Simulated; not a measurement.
# La2Se4, PBE: a self-consistent calculation at fixed positions

Program: an electronic-structure code (development build), plane waves with its own PAW datasets. The cell is a known structure type with other elements put in, then strained and with its atoms displaced. It was generated, and needn't be a real material.

## Input

Lengths are in Å, energies in eV and positions fractional. Keys for the starting density, mixing and convergence are left out.

```yaml
crystal:
  lattice:
    - [3.733356, 0.015556, 0.004442]
    - [-1.853206, 3.263245, 0.00278]
    - [0.016183, 0.021039, 13.660542]
  atoms:
    - { symbol: La, position: [0.990064, 0.004893, 0.23984] }
    - { symbol: La, position: [0.001739, 0.002329, 0.759399] }
    - { symbol: Se, position: [0.304279, 0.639788, 0.36142] }
    - { symbol: Se, position: [0.663509, 0.387909, 0.878014] }
    - { symbol: Se, position: [0.316696, 0.597697, 0.106714] }
    - { symbol: Se, position: [0.6441, 0.343061, 0.608121] }
kpoints:
  mp_grid: { grid: [6, 6, 2], shift: [0.5, 0.0, 0.5] }
magnetization:
  spin_polarized: false
scf:
  occupations: { method: fermi_dirac }
  lower_state_search: "off"
hamiltonian:
  pseudopotentials: { kind: paw }
  xc: pbe
basis:
  ecutwfc: 420
```

## Result

- Free energy: -34381.1442 eV per cell, -5730.1907 eV per atom (its zero depends on the PAW datasets)
- Energy extrapolated to zero smearing: -34381.0194 eV per cell
- Valence electrons: 86
- k-points at the start of the run: 36
- Spin: not polarised

Electrons near each atom are the smooth valence density's integral over a sphere (radii in Å: La 1.40, Se 1.40). The spheres may overlap, only waves up to 11 Å⁻¹ are summed, and the values aren't ionic charges.

| Atom | Electrons |
|---|---|
| La 1 | 8.55 |
| La 2 | 8.48 |
| Se 3 | 15.15 |
| Se 4 | 15.23 |
| Se 5 | 15.05 |
| Se 6 | 14.89 |

Long-wave Fourier components of the smooth valence density, as its integral over the cell times exp(-iG·r), in electrons:

| h k l | d, Å | Re | Im |
|---|---|---|---|
| 0 0 1 | 13.661 | 2.55 | -1.01 |
| 0 0 2 | 6.830 | -12.8 | 0.44 |
| 0 0 3 | 4.553 | 0.41 | 3.07 |
| 0 0 4 | 3.415 | -34.7 | -13.1 |
| 0 1 0 | 3.271 | -22.6 | -1.77 |
| 1 0 0 | 3.254 | -12.3 | -2.20 |
| 1 -1 0 | 3.231 | -4.32 | -0.68 |
| 0 1 1 | 3.183 | 18.4 | 2.88 |
| 0 1 -1 | 3.179 | -25.2 | 0.17 |
| 1 0 1 | 3.168 | -26.1 | -3.84 |
| 1 0 -1 | 3.163 | 27.2 | 1.58 |
| 1 -1 1 | 3.145 | 33.2 | 5.03 |
| 1 -1 -1 | 3.144 | -25.2 | 0.41 |
| 0 1 2 | 2.954 | -14.0 | -2.64 |

This state isn't known to be the ground state.
